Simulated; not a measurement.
# Se8Si4, r2SCAN: a self-consistent calculation at fixed positions

Program: an electronic-structure code (development build), plane waves with its own PAW datasets. The cell is a known structure type with other elements put in, at an estimated volume. It was generated, and needn't be a real material.

## Input

Lengths are in Å, energies in eV and positions fractional. Keys for the starting density, mixing and convergence are left out.

```yaml
crystal:
  lattice:
    - [6.707092, 0.0, 0.0]
    - [-1.697002, 6.364389, 0.0]
    - [-0.212772, -3.410794, 5.762354]
  atoms:
    - { symbol: Se, position: [0.7089, 0.4893, 0.1221] }
    - { symbol: Se, position: [0.2911, 0.5107, 0.8779] }
    - { symbol: Se, position: [0.2228, 0.4875, 0.36] }
    - { symbol: Se, position: [0.7772, 0.5125, 0.64] }
    - { symbol: Si, position: [0.4937, 0.3038, 0.302] }
    - { symbol: Si, position: [0.5063, 0.6962, 0.698] }
    - { symbol: Se, position: [0.222, 0.983, 0.362] }
    - { symbol: Se, position: [0.778, 0.017, 0.638] }
    - { symbol: Si, position: [0.4943, 0.7474, 0.3027] }
    - { symbol: Si, position: [0.5057, 0.2526, 0.6973] }
    - { symbol: Se, position: [0.7089, 0.9893, 0.1221] }
    - { symbol: Se, position: [0.2911, 0.0107, 0.8779] }
kpoints:
  mp_grid: { grid: [3, 4, 3], shift: [0.5, 0.0, 0.5] }
magnetization:
  spin_polarized: false
scf:
  occupations: { method: methfessel_paxton, width: 0.038 }
  lower_state_search: "off"
hamiltonian:
  pseudopotentials: { kind: paw }
  xc: r2scan
basis:
  ecutwfc: 500
```

## Result

- Free energy: -46380.2220 eV per cell, -3865.0185 eV per atom (its zero depends on the PAW datasets)
- Energy extrapolated to zero smearing: -46380.2218 eV per cell
- Valence electrons: 144
- k-points at the start of the run: 19
- Spin: not polarised

Electrons near each atom are the smooth valence density's integral over a sphere (radii in Å: Se 1.40, Si 1.40). The spheres may overlap, only waves up to 11 Å⁻¹ are summed, and the values aren't ionic charges.

| Atom | Electrons |
|---|---|
| Se 1 | 15.17 |
| Se 2 | 15.17 |
| Se 3 | 15.15 |
| Se 4 | 15.15 |
| Si 5 | 3.55 |
| Si 6 | 3.55 |
| Se 7 | 15.01 |
| Se 8 | 15.01 |
| Si 9 | 3.51 |
| Si 10 | 3.51 |
| Se 11 | 15.02 |
| Se 12 | 15.02 |

Long-wave Fourier components of the smooth valence density, as the integral over the cell of the density times exp(-iG·r), in electrons:

| h k l | d, Å | Re | Im |
|---|---|---|---|
| 1 0 0 | 6.369 | -16.5 | 0.00 |
| 0 0 1 | 5.762 | 1.08 | 0.00 |
| 0 1 -1 | 5.664 | -0.50 | 0.00 |
| 0 1 0 | 5.477 | -1.58 | 0.00 |
| 1 -1 0 | 4.994 | 1.12 | 0.00 |
| 1 0 -1 | 4.730 | -8.43 | 0.00 |
| 1 -1 1 | 4.564 | 0.31 | 0.00 |
| 1 1 -1 | 3.964 | -1.18 | 0.00 |
| 1 0 1 | 3.927 | -16.8 | 0.00 |
| 1 1 0 | 3.630 | 1.90 | 0.00 |
| 0 1 -2 | 3.347 | 2.12 | 0.00 |
| 1 -1 -1 | 3.289 | -0.24 | 0.00 |
| 0 1 1 | 3.232 | 0.69 | 0.00 |
| 2 -1 0 | 3.225 | -0.96 | 0.00 |

This state isn't known to be the ground state.
